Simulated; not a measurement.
# O12Ba4Co4, PBE +U: a self-consistent calculation at fixed positions

Program: an electronic-structure code (development build), plane waves with its own PAW datasets. The cell is a known structure type with other elements put in, at an estimated volume. It was generated, and needn't be a real material.

## Input

Lengths are in Å, energies in eV and positions fractional. Keys for the starting density, mixing and convergence are left out.

```yaml
crystal:
  lattice:
    - [2.84735088, 4.93176202, 0.0]
    - [8.54205467, -4.93176202, 0.0]
    - [0.0, 0.0, 4.81108511]
  atoms:
    - { symbol: O, position: [0.22425, 0.92525, 0.25] }
    - { symbol: O, position: [0.72425, 0.42525, 0.25] }
    - { symbol: O, position: [0.0, 0.8505, 0.75] }
    - { symbol: O, position: [0.5, 0.3505, 0.75] }
    - { symbol: O, position: [0.27575, 0.42525, 0.25] }
    - { symbol: O, position: [0.77575, 0.92525, 0.25] }
    - { symbol: O, position: [0.27575, 0.57475, 0.75] }
    - { symbol: O, position: [0.77575, 0.07475, 0.75] }
    - { symbol: O, position: [0.0, 0.1495, 0.25] }
    - { symbol: O, position: [0.5, 0.6495, 0.25] }
    - { symbol: O, position: [0.22425, 0.07475, 0.75] }
    - { symbol: O, position: [0.72425, 0.57475, 0.75] }
    - { symbol: Ba, position: [0.0, 0.3333, 0.75] }
    - { symbol: Ba, position: [0.5, 0.8333, 0.75] }
    - { symbol: Ba, position: [0.49995, 0.16665, 0.25] }
    - { symbol: Ba, position: [0.99995, 0.66665, 0.25] }
    - { symbol: Co, position: [0.0, 0.0, 0.0], spin: 3.0 }
    - { symbol: Co, position: [0.5, 0.5, 0.0], spin: 3.0 }
    - { symbol: Co, position: [0.0, 0.0, 0.5], spin: 3.0 }
    - { symbol: Co, position: [0.5, 0.5, 0.5], spin: 3.0 }
kpoints:
  mp_grid: { grid: [3, 2, 4], shift: [0.5, 0.0, 0.5] }
magnetization:
  spin_polarized: true
scf:
  occupations: { method: cold, width: 0.0452 }
  lower_state_search: full
hamiltonian:
  pseudopotentials: { kind: paw }
  xc: pbe
  hubbard:
    projectors: all-electron-ortho-atomic
    sites: [{ species: Co, l: d, u: 6.33, j: 0.74 }]
basis:
  ecutwfc: 420
```

## Result

- Free energy: -51104.7553 eV per cell, -2555.2378 eV per atom (its zero depends on the PAW datasets)
- Energy extrapolated to zero smearing: -51104.7553 eV per cell
- Valence electrons: 180
- k-points at the start of the run: 12 (the crystal's symmetry wasn't imposed)
- Spin: collinear
- Total spin moment of the cell: about 0.0 μB

Electrons near each atom are the smooth valence density's integral over a sphere (radii in Å: O 0.95, Ba 1.40, Co 1.39). The spheres may overlap, only waves up to 11 Å⁻¹ are summed, and the values aren't ionic charges. The spin moments are the program's own, from other spheres that don't overlap.

| Atom | Electrons | Spin moment, μB |
|---|---|---|
| O 1 | 5.64 | 0.14 |
| O 2 | 5.64 | -0.14 |
| O 3 | 5.63 | 0.11 |
| O 4 | 5.63 | -0.11 |
| O 5 | 5.63 | -0.11 |
| O 6 | 5.63 | 0.12 |
| O 7 | 5.64 | -0.14 |
| O 8 | 5.64 | 0.14 |
| O 9 | 5.63 | 0.11 |
| O 10 | 5.63 | -0.11 |
| O 11 | 5.63 | 0.12 |
| O 12 | 5.63 | -0.11 |
| Ba 13 | 7.34 | 0.00 |
| Ba 14 | 7.34 | 0.00 |
| Ba 15 | 7.34 | 0.00 |
| Ba 16 | 7.34 | 0.00 |
| Co 17 | 18.04 | -1.31 |
| Co 18 | 18.04 | 1.31 |
| Co 19 | 18.04 | -1.31 |
| Co 20 | 18.04 | 1.31 |

Long-wave Fourier components of the smooth valence density, as its integral over the cell times exp(-iG·r), in electrons:

| h k l | d, Å | Re | Im |
|---|---|---|---|
| 1 -1 0 | 4.932 | 65.5 | 0.00 |
| 0 2 0 | 4.932 | 65.5 | 0.00 |
| 1 1 0 | 4.932 | 65.5 | 0.00 |
| 1 -1 1 | 3.444 | -2.19 | 0.00 |
| 1 -1 -1 | 3.444 | 2.19 | 0.00 |
| 0 2 1 | 3.444 | -2.07 | 0.00 |
| 0 2 -1 | 3.444 | 2.07 | 0.00 |
| 1 1 1 | 3.444 | 2.07 | 0.00 |
| 1 1 -1 | 3.444 | -2.07 | 0.00 |
| 1 -3 0 | 2.847 | 44.9 | 0.00 |
| 2 0 0 | 2.847 | 44.9 | 0.00 |
| 1 3 0 | 2.847 | 44.7 | 0.01 |
| 2 -2 0 | 2.466 | 18.2 | 0.00 |
| 0 4 0 | 2.466 | 18.0 | 0.00 |

This state isn't known to be the ground state.
